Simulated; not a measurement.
# Rb2O4H6, PBE: a self-consistent calculation at fixed positions

Program: an electronic-structure code (development build), plane waves with its own PAW datasets. The cell is a known structure type with other elements put in, at an estimated volume. It was generated, and needn't be a real material.

## Input

Lengths are in Å, energies in eV and positions fractional. Keys for the starting density, mixing and convergence are left out.

```yaml
crystal:
  lattice:
    - [0.0, 4.357888, 0.0]
    - [4.357888, 0.0, 0.0]
    - [2.178944, 2.178944, -7.692038]
  atoms:
    - { symbol: Rb, position: [0.875, 0.125, 0.75] }
    - { symbol: Rb, position: [0.125, 0.875, 0.25] }
    - { symbol: O, position: [0.706, 0.456, 0.088] }
    - { symbol: O, position: [0.456, 0.706, 0.588] }
    - { symbol: O, position: [0.294, 0.544, 0.912] }
    - { symbol: O, position: [0.544, 0.294, 0.412] }
    - { symbol: H, position: [0.625, 0.375, 0.25] }
    - { symbol: H, position: [0.375, 0.625, 0.75] }
    - { symbol: H, position: [0.5, 0.5, 0.0] }
    - { symbol: H, position: [0.5, 0.0, 0.5] }
    - { symbol: H, position: [0.0, 0.5, 0.0] }
    - { symbol: H, position: [0.5, 0.5, 0.5] }
kpoints:
  mp_grid: { grid: [4, 4, 3], shift: [0.5, 0.5, 0.0] }
magnetization:
  spin_polarized: false
scf:
  occupations: { method: methfessel_paxton, width: 0.0783 }
  lower_state_search: "off"
hamiltonian:
  pseudopotentials: { kind: paw }
  xc: pbe
basis:
  ecutwfc: 420
```

## Result

- Free energy: -8902.9150 eV per cell, -741.9096 eV per atom (its zero depends on the PAW datasets)
- Energy extrapolated to zero smearing: -8902.9150 eV per cell
- Valence electrons: 48
- k-points at the start of the run: 16
- Spin: not polarised

Electrons near each atom are the smooth valence density's integral over a sphere (radii in Å: Rb 1.40, O 0.95, H 0.66). The spheres may overlap, only waves up to 11 Å⁻¹ are summed, and the values aren't ionic charges.

| Atom | Electrons |
|---|---|
| Rb 1 | 7.44 |
| Rb 2 | 7.44 |
| O 3 | 5.76 |
| O 4 | 5.76 |
| O 5 | 5.76 |
| O 6 | 5.76 |
| H 7 | 0.76 |
| H 8 | 0.76 |
| H 9 | 0.70 |
| H 10 | 0.70 |
| H 11 | 0.70 |
| H 12 | 0.70 |

Long-wave Fourier components of the smooth valence density, as the integral over the cell of the density times exp(-iG·r), in electrons:

| h k l | d, Å | Re | Im |
|---|---|---|---|
| 0 1 0 | 4.193 | -7.27 | 0.00 |
| 0 1 1 | 4.193 | -7.27 | 0.00 |
| 1 0 0 | 4.193 | -7.27 | 0.00 |
| 1 0 1 | 4.193 | 7.27 | 0.00 |
| 0 0 2 | 3.846 | -0.16 | 0.00 |
| 0 1 2 | 3.321 | -6.29 | 0.00 |
| 0 1 -1 | 3.321 | -6.29 | 0.00 |
| 1 0 2 | 3.321 | -6.29 | 0.00 |
| 1 0 -1 | 3.321 | 6.29 | 0.00 |
| 1 1 0 | 2.861 | 18.1 | 0.00 |
| 1 1 2 | 2.861 | -18.1 | 0.00 |
| 1 -1 1 | 2.861 | -18.1 | 0.00 |
| 1 -1 -1 | 2.861 | 18.1 | 0.00 |
| 0 1 3 | 2.514 | -14.1 | 0.00 |

This state isn't known to be the ground state.
